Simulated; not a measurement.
# Se6Al4, r2SCAN: a self-consistent calculation at fixed positions

Program: an electronic-structure code (development build), plane waves with its own PAW datasets. The cell is disordered. It was generated, and needn't be a real material.

## Input

Lengths are in Å, energies in eV and positions fractional. Keys for the starting density, mixing and convergence are left out.

```yaml
crystal:
  lattice:
    - [7.341941, 1.040051, 0.624937]
    - [1.266942, 5.57569, -0.172207]
    - [0.582895, 0.17037, 6.266627]
  atoms:
    - { symbol: Se, position: [0.059595, 0.643993, 0.417119] }
    - { symbol: Se, position: [0.807255, 0.165819, 0.550916] }
    - { symbol: Se, position: [0.852939, 0.944166, 0.018203] }
    - { symbol: Se, position: [0.740764, 0.493025, 0.021134] }
    - { symbol: Se, position: [0.655826, 0.749167, 0.629851] }
    - { symbol: Se, position: [0.396609, 0.799366, 0.326604] }
    - { symbol: Al, position: [0.461331, 0.270839, 0.24178] }
    - { symbol: Al, position: [0.106418, 0.201241, 0.15126] }
    - { symbol: Al, position: [0.286222, 0.717701, 0.897413] }
    - { symbol: Al, position: [0.164825, 0.194608, 0.673836] }
kpoints:
  mp_grid: { grid: [3, 4, 3], shift: [0.5, 0.0, 0.5] }
magnetization:
  spin_polarized: false
scf:
  occupations: { method: methfessel_paxton, width: 0.0626 }
  lower_state_search: "off"
hamiltonian:
  pseudopotentials: { kind: paw }
  xc: r2scan
basis:
  ecutwfc: 500
```

## Result

- Free energy: -35026.1972 eV per cell, -3502.6197 eV per atom (its zero depends on the PAW datasets)
- Energy extrapolated to zero smearing: -35026.1972 eV per cell
- Valence electrons: 108
- k-points at the start of the run: 19
- Spin: not polarised

Electrons near each atom are the smooth valence density's integral over a sphere (radii in Å: Se 1.40, Al 1.40). The spheres may overlap, only waves up to 11 Å⁻¹ are summed, and the values aren't ionic charges.

| Atom | Electrons |
|---|---|
| Se 1 | 14.75 |
| Se 2 | 14.72 |
| Se 3 | 14.76 |
| Se 4 | 14.75 |
| Se 5 | 14.68 |
| Se 6 | 14.83 |
| Al 7 | 1.60 |
| Al 8 | 1.67 |
| Al 9 | 1.61 |
| Al 10 | 1.61 |

Long-wave Fourier components of the smooth valence density, as the integral over the cell of the density times exp(-iG·r), in electrons:

| h k l | d, Å | Re | Im |
|---|---|---|---|
| 1 0 0 | 6.845 | 7.21 | 32.4 |
| 0 0 1 | 6.187 | -12.2 | -9.07 |
| 0 1 0 | 5.347 | 2.34 | 27.1 |
| 1 1 0 | 5.204 | 8.10 | -6.98 |
| 1 0 1 | 5.080 | -16.1 | 10.8 |
| 1 0 -1 | 4.219 | 19.2 | 11.7 |
| 1 1 1 | 4.176 | 3.20 | -8.53 |
| 0 1 -1 | 4.149 | -10.6 | -11.1 |
| 0 1 1 | 3.949 | 6.89 | -5.22 |
| 1 1 -1 | 3.814 | 1.67 | 2.96 |
| 1 -1 0 | 3.634 | -6.53 | 11.5 |
| 2 1 0 | 3.502 | 7.73 | 35.5 |
| 2 0 0 | 3.422 | -16.7 | 9.48 |
| 1 -1 1 | 3.332 | 17.0 | 0.65 |

This state isn't known to be the ground state.
